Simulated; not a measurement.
# FeSnAg2Se4, a composed functional: a self-consistent calculation at fixed positions

Program: an electronic-structure code (development build), plane waves with its own PAW datasets. The cell is a known structure type with other elements put in, then strained and with its atoms displaced. It was generated, and needn't be a real material.

## Input

Lengths are in Å, energies in eV and positions fractional. Keys for the starting density, mixing and convergence are left out.

```yaml
crystal:
  lattice:
    - [0.046624, 6.010115, 0.03859]
    - [5.95151, 0.046624, 0.090992]
    - [2.912197, 2.991528, -5.621061]
  atoms:
    - { symbol: Fe, position: [0.016199, 0.993374, 0.972865] }
    - { symbol: Sn, position: [0.532798, 0.502631, 0.997579] }
    - { symbol: Ag, position: [0.257747, 0.709136, 0.534795] }
    - { symbol: Ag, position: [0.777479, 0.287433, 0.436618] }
    - { symbol: Se, position: [0.368417, 0.391408, 0.690721] }
    - { symbol: Se, position: [0.621829, 0.081642, 0.292326] }
    - { symbol: Se, position: [0.918121, 0.863782, 0.720673] }
    - { symbol: Se, position: [0.068309, 0.596761, 0.301298] }
kpoints:
  mp_grid: { grid: [4, 4, 3], shift: [0.0, 0.5, 0.5] }
magnetization:
  spin_polarized: false
scf:
  occupations: { method: gaussian, width: 0.1181 }
  lower_state_search: "off"
hamiltonian:
  pseudopotentials: { kind: paw }
  xc:
    exchange: { pbe: { weight: 1.0, kappa: 0.782, mu: 0.1768 } }
    correlation: lyp
basis:
  ecutwfc: 420
```

## Result

- Free energy: -47337.5029 eV per cell, -5917.1879 eV per atom (its zero depends on the PAW datasets)
- Energy extrapolated to zero smearing: -47337.4667 eV per cell
- Valence electrons: 132
- k-points at the start of the run: 24
- Spin: not polarised

Electrons near each atom are the smooth valence density's integral over a sphere (radii in Å: Fe 1.40, Sn 1.40, Ag 1.40, Se 1.40). The spheres may overlap, only waves up to 11 Å⁻¹ are summed, and the values aren't ionic charges.

| Atom | Electrons |
|---|---|
| Fe 1 | 15.21 |
| Sn 2 | 12.12 |
| Ag 3 | 18.76 |
| Ag 4 | 18.52 |
| Se 5 | 15.59 |
| Se 6 | 15.17 |
| Se 7 | 15.19 |
| Se 8 | 15.29 |

Long-wave Fourier components of the smooth valence density, as its integral over the cell times exp(-iG·r), in electrons:

| h k l | d, Å | Re | Im |
|---|---|---|---|
| 0 0 1 | 5.684 | -21.9 | -0.24 |
| 1 0 0 | 5.340 | 10.4 | 1.11 |
| 0 1 0 | 5.338 | -6.17 | 3.51 |
| 1 0 1 | 5.285 | 17.5 | 5.48 |
| 0 1 1 | 5.206 | 1.99 | 1.39 |
| 1 1 1 | 4.260 | -6.97 | -0.98 |
| 1 -1 0 | 4.196 | -6.80 | -1.70 |
| 1 1 0 | 3.460 | 40.9 | 39.7 |
| 1 -1 1 | 3.396 | 48.5 | 41.6 |
| 1 1 2 | 3.360 | 51.3 | -39.7 |
| 1 -1 -1 | 3.355 | 43.7 | -54.4 |
| 0 1 -1 | 3.241 | 20.3 | -0.29 |
| 1 0 -1 | 3.223 | -11.9 | 1.38 |
| 1 0 2 | 3.187 | -20.3 | 4.98 |

This state isn't known to be the ground state.
